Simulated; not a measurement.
# Sm6Sb2O6, PBE: a self-consistent calculation at fixed positions

Program: an electronic-structure code (development build), plane waves with its own PAW datasets. The cell matches entry 4102588 of the Crystallography Open Database, at 1.028 times its volume per atom.

## Input

Lengths are in Å, energies in eV and positions fractional. Keys for the starting density, mixing and convergence are left out.

```yaml
crystal:
  lattice:
    - [0.0, 3.986956, 0.0]
    - [6.728196, -1.993478, 0.0]
    - [-1.023108, 1.993478, -10.591065]
  atoms:
    - { symbol: Sm, position: [0.11901, 0.79415, 0.55613] }
    - { symbol: Sm, position: [0.88099, 0.20585, 0.44387] }
    - { symbol: Sm, position: [0.34352, 0.89398, 0.20694] }
    - { symbol: Sm, position: [0.65648, 0.10602, 0.79306] }
    - { symbol: Sm, position: [0.87253, 0.64543, 0.90037] }
    - { symbol: Sm, position: [0.12747, 0.35457, 0.09963] }
    - { symbol: Sb, position: [0.38089, 0.44292, 0.68114] }
    - { symbol: Sb, position: [0.61911, 0.55708, 0.31886] }
    - { symbol: O, position: [0.311, 0.0315, 0.4095] }
    - { symbol: O, position: [0.689, 0.9685, 0.5905] }
    - { symbol: O, position: [0.3367, 0.6878, 0.0144] }
    - { symbol: O, position: [0.6633, 0.3122, 0.9856] }
    - { symbol: O, position: [0.9358, 0.0679, 0.1963] }
    - { symbol: O, position: [0.0642, 0.9321, 0.8037] }
kpoints:
  mp_grid: { grid: [5, 3, 2], shift: [0.0, 0.0, 0.0] }
magnetization:
  spin_polarized: false
scf:
  occupations: { method: fermi_dirac }
  lower_state_search: "off"
hamiltonian:
  pseudopotentials: { kind: paw }
  xc: pbe
basis:
  ecutwfc: 420
```

## Result

- Free energy: -65836.9834 eV per cell, -4702.6417 eV per atom (its zero depends on the PAW datasets)
- Energy extrapolated to zero smearing: -65834.7491 eV per cell
- Valence electrons: 162
- k-points at the start of the run: 16
- Spin: not polarised

Electrons near each atom are the smooth valence density's integral over a sphere (radii in Å: Sm 1.40, Sb 1.40, O 0.95). The spheres may overlap, only waves up to 11 Å⁻¹ are summed, and the values aren't ionic charges.

| Atom | Electrons |
|---|---|
| Sm 1 | 13.71 |
| Sm 2 | 13.71 |
| Sm 3 | 13.78 |
| Sm 4 | 13.78 |
| Sm 5 | 13.76 |
| Sm 6 | 13.76 |
| Sb 7 | 13.17 |
| Sb 8 | 13.17 |
| O 9 | 5.69 |
| O 10 | 5.69 |
| O 11 | 5.64 |
| O 12 | 5.64 |
| O 13 | 5.65 |
| O 14 | 5.65 |

Long-wave Fourier components of the smooth valence density, as its integral over the cell times exp(-iG·r), in electrons:

| h k l | d, Å | Re | Im |
|---|---|---|---|
| 0 0 1 | 10.591 | -2.14 | 0.00 |
| 0 1 0 | 6.697 | 4.60 | 0.00 |
| 0 1 -1 | 5.923 | -12.8 | 0.00 |
| 0 1 1 | 5.429 | -15.9 | 0.00 |
| 0 0 2 | 5.295 | -3.88 | 0.00 |
| 0 1 -2 | 4.363 | -7.52 | 0.00 |
| 0 1 2 | 3.972 | -8.85 | 0.00 |
| 1 0 0 | 3.779 | 3.09 | 0.00 |
| 1 -1 1 | 3.779 | 3.09 | 0.00 |
| 1 0 1 | 3.743 | -7.81 | 0.00 |
| 1 -1 0 | 3.743 | -7.81 | 0.00 |
| 0 0 3 | 3.530 | -8.45 | 0.00 |
| 1 0 -1 | 3.400 | 10.8 | 0.00 |
| 1 -1 2 | 3.400 | 10.8 | 0.00 |

This state isn't known to be the ground state.
